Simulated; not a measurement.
# La2Pd2K2O6, PBE: a self-consistent calculation at fixed positions

Program: an electronic-structure code (development build), plane waves with its own PAW datasets. The cell is strained, with displaced atoms. It was generated, and needn't be a real material.

## Input

Lengths are in Å, energies in eV and positions fractional. Keys for the starting density, mixing and convergence are left out.

```yaml
crystal:
  lattice:
    - [0.010025, 4.048852, 0.016037]
    - [6.687341, -2.007537, -0.020704]
    - [2.0147, -0.023798, -7.151496]
  atoms:
    - { symbol: La, position: [0.705613, 0.323789, 0.927236] }
    - { symbol: La, position: [0.390665, 0.698159, 0.104491] }
    - { symbol: Pd, position: [0.974422, 0.9878, 0.237494] }
    - { symbol: Pd, position: [0.934017, 0.945138, 0.784928] }
    - { symbol: K, position: [0.379712, 0.742979, 0.582908] }
    - { symbol: K, position: [0.636267, 0.323934, 0.393593] }
    - { symbol: O, position: [0.834371, 0.659397, 0.858164] }
    - { symbol: O, position: [0.163437, 0.274614, 0.177486] }
    - { symbol: O, position: [0.510803, 0.974973, 0.817819] }
    - { symbol: O, position: [0.497997, 0.981226, 0.216559] }
    - { symbol: O, position: [0.144568, 0.281587, 0.713277] }
    - { symbol: O, position: [0.894472, 0.702384, 0.29106] }
kpoints:
  mp_grid: { grid: [5, 3, 3], shift: [0.0, 0.5, 0.0] }
magnetization:
  spin_polarized: false
scf:
  occupations: { method: fermi_dirac }
  lower_state_search: "off"
hamiltonian:
  pseudopotentials: { kind: paw }
  xc: pbe
basis:
  ecutwfc: 420
```

## Result

- Free energy: -32931.3227 eV per cell, -2744.2769 eV per atom (its zero depends on the PAW datasets)
- Energy extrapolated to zero smearing: -32931.3090 eV per cell
- Valence electrons: 112
- k-points at the start of the run: 23
- Spin: not polarised

Electrons near each atom are the smooth valence density's integral over a sphere (radii in Å: La 1.40, Pd 1.40, K 1.40, O 0.95). The spheres may overlap, only waves up to 11 Å⁻¹ are summed, and the values aren't ionic charges.

| Atom | Electrons |
|---|---|
| La 1 | 8.28 |
| La 2 | 8.36 |
| Pd 3 | 18.15 |
| Pd 4 | 17.97 |
| K 5 | 7.92 |
| K 6 | 7.94 |
| O 7 | 5.78 |
| O 8 | 5.71 |
| O 9 | 5.74 |
| O 10 | 5.73 |
| O 11 | 5.54 |
| O 12 | 5.74 |

Long-wave Fourier components of the smooth valence density, as its integral over the cell times exp(-iG·r), in electrons:

| h k l | d, Å | Re | Im |
|---|---|---|---|
| 0 0 1 | 7.147 | 13.8 | -3.84 |
| 0 1 0 | 6.438 | 25.6 | 8.44 |
| 0 1 1 | 5.605 | 1.81 | -0.20 |
| 0 1 -1 | 4.242 | 6.66 | 1.42 |
| 1 0 0 | 3.870 | 13.7 | 9.40 |
| 1 -1 0 | 3.855 | 15.9 | 2.13 |
| 0 0 2 | 3.574 | -36.3 | 6.01 |
| 0 1 2 | 3.565 | -26.7 | -3.47 |
| 1 -1 -1 | 3.527 | 6.01 | 2.02 |
| 1 0 1 | 3.514 | 0.46 | 4.26 |
| 1 0 -1 | 3.302 | 6.57 | 3.99 |
| 0 2 1 | 3.291 | 0.26 | -1.88 |
| 1 -1 1 | 3.273 | -0.31 | -0.20 |
| 0 2 0 | 3.219 | 0.67 | 13.3 |

This state isn't known to be the ground state.
